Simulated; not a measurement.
# BeAs, PBE: a self-consistent calculation at fixed positions

Program: an electronic-structure code (development build), plane waves with its own PAW datasets. The cell is a known structure type with other elements put in, then strained and with its atoms displaced. It was generated, and needn't be a real material.

## Input

Lengths are in Å, energies in eV and positions fractional. Keys for the starting density, mixing and convergence are left out.

```yaml
crystal:
  lattice:
    - [-0.003054, 2.5867, 2.596068]
    - [2.589688, -0.006411, 2.599425]
    - [2.587012, 2.587382, -0.003736]
  atoms:
    - { symbol: Be, position: [0.970364, 0.020562, 0.996932] }
    - { symbol: As, position: [0.261263, 0.276804, 0.21304] }
kpoints:
  mp_grid: { grid: [6, 6, 6], shift: [0.0, 0.5, 0.5] }
magnetization:
  spin_polarized: false
scf:
  occupations: { method: gaussian, width: 0.0122 }
  lower_state_search: "off"
hamiltonian:
  pseudopotentials: { kind: paw }
  xc: pbe
basis:
  ecutwfc: 420
```

## Result

- Free energy: -4948.5862 eV per cell, -2474.2931 eV per atom (its zero depends on the PAW datasets)
- Energy extrapolated to zero smearing: -4948.5862 eV per cell
- Valence electrons: 17
- k-points at the start of the run: 108
- Spin: not polarised

Electrons near each atom are the smooth valence density's integral over a sphere (radii in Å: Be 1.31, As 1.40). The spheres may overlap, only waves up to 11 Å⁻¹ are summed, and the values aren't ionic charges.

| Atom | Electrons |
|---|---|
| Be 1 | 2.14 |
| As 2 | 14.11 |

Long-wave Fourier components of the smooth valence density, as its integral over the cell times exp(-iG·r), in electrons:

| h k l | d, Å | Re | Im |
|---|---|---|---|
| 0 1 0 | 2.999 | -1.13 | -9.97 |
| 0 0 1 | 2.995 | 2.89 | -9.78 |
| 1 0 0 | 2.994 | -0.18 | -9.85 |
| 1 1 1 | 2.989 | 0.63 | 10.1 |
| 1 1 0 | 2.600 | -8.45 | 2.19 |
| 1 0 1 | 2.590 | -8.57 | -1.37 |
| 0 1 1 | 2.590 | -8.67 | -0.63 |
| 0 1 -1 | 1.837 | 6.05 | -2.55 |
| 1 0 -1 | 1.835 | 6.19 | -1.93 |
| 1 2 1 | 1.835 | 6.42 | -1.14 |
| 1 -1 0 | 1.833 | 6.38 | 0.62 |
| 2 1 1 | 1.832 | 6.42 | -0.50 |
| 1 1 2 | 1.829 | 6.39 | 1.46 |
| 1 2 0 | 1.568 | 2.07 | 4.96 |

This state isn't known to be the ground state.
